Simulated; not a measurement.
# Sm2As4Er2, r2SCAN: a self-consistent calculation at fixed positions

Program: an electronic-structure code (development build), plane waves with its own PAW datasets. The cell is a known structure type with other elements put in, at an estimated volume. It was generated, and needn't be a real material.

## Input

Lengths are in Å, energies in eV and positions fractional. Keys for the starting density, mixing and convergence are left out.

```yaml
crystal:
  lattice:
    - [4.127273, 0.0, 0.0]
    - [0.0, 4.127273, 0.0]
    - [0.0, 0.0, 10.463763]
  atoms:
    - { symbol: Sm, position: [0.25, 0.25, 0.23753] }
    - { symbol: Sm, position: [0.75, 0.75, 0.76247] }
    - { symbol: As, position: [0.75, 0.25, 0.0] }
    - { symbol: As, position: [0.25, 0.75, 0.0] }
    - { symbol: As, position: [0.75, 0.75, 0.33898] }
    - { symbol: As, position: [0.25, 0.25, 0.66102] }
    - { symbol: Er, position: [0.75, 0.25, 0.5] }
    - { symbol: Er, position: [0.25, 0.75, 0.5] }
kpoints:
  mp_grid: { grid: [4, 4, 2], shift: [0.0, 0.0, 0.0] }
magnetization:
  spin_polarized: false
scf:
  occupations: { method: cold, width: 0.1872 }
hamiltonian:
  pseudopotentials: { kind: paw }
  xc: r2scan
basis:
  ecutwfc: 500
```

## Result

- Free energy: -60163.9295 eV per cell, -7520.4912 eV per atom (its zero depends on the PAW datasets)
- Energy extrapolated to zero smearing: -60163.9535 eV per cell
- Valence electrons: 136
- k-points at the start of the run: 20 (the crystal's symmetry wasn't imposed)
- Spin: not polarised

Electrons near each atom are the smooth valence density's integral over a sphere (radii in Å: Sm 1.40, As 1.40, Er 1.40). The spheres may overlap, only waves up to 11 Å⁻¹ are summed, and the values aren't ionic charges.

| Atom | Electrons |
|---|---|
| Sm 1 | 13.72 |
| Sm 2 | 13.72 |
| As 3 | 13.86 |
| As 4 | 13.86 |
| As 5 | 14.52 |
| As 6 | 14.52 |
| Er 7 | 20.53 |
| Er 8 | 20.53 |

Long-wave Fourier components of the smooth valence density, as its integral over the cell times exp(-iG·r), in electrons:

| h k l | d, Å | Re | Im |
|---|---|---|---|
| 0 0 1 | 10.464 | -26.2 | 0.00 |
| 0 0 2 | 5.232 | 27.2 | 0.00 |
| 0 1 1 | 3.839 | -1.36 | 0.00 |
| 0 1 -1 | 3.839 | 1.36 | 0.00 |
| 1 0 1 | 3.839 | -1.35 | 0.00 |
| 1 0 -1 | 3.839 | 1.36 | 0.00 |
| 0 0 3 | 3.488 | 7.53 | 0.00 |
| 0 1 2 | 3.240 | -22.0 | 0.00 |
| 0 1 -2 | 3.240 | 22.0 | 0.00 |
| 1 0 2 | 3.240 | -22.0 | 0.00 |
| 1 0 -2 | 3.240 | 22.0 | 0.00 |
| 1 1 0 | 2.918 | 11.5 | 0.00 |
| 1 -1 0 | 2.918 | -11.5 | 0.00 |
| 1 1 1 | 2.811 | 0.47 | 0.00 |

This state isn't known to be the ground state.
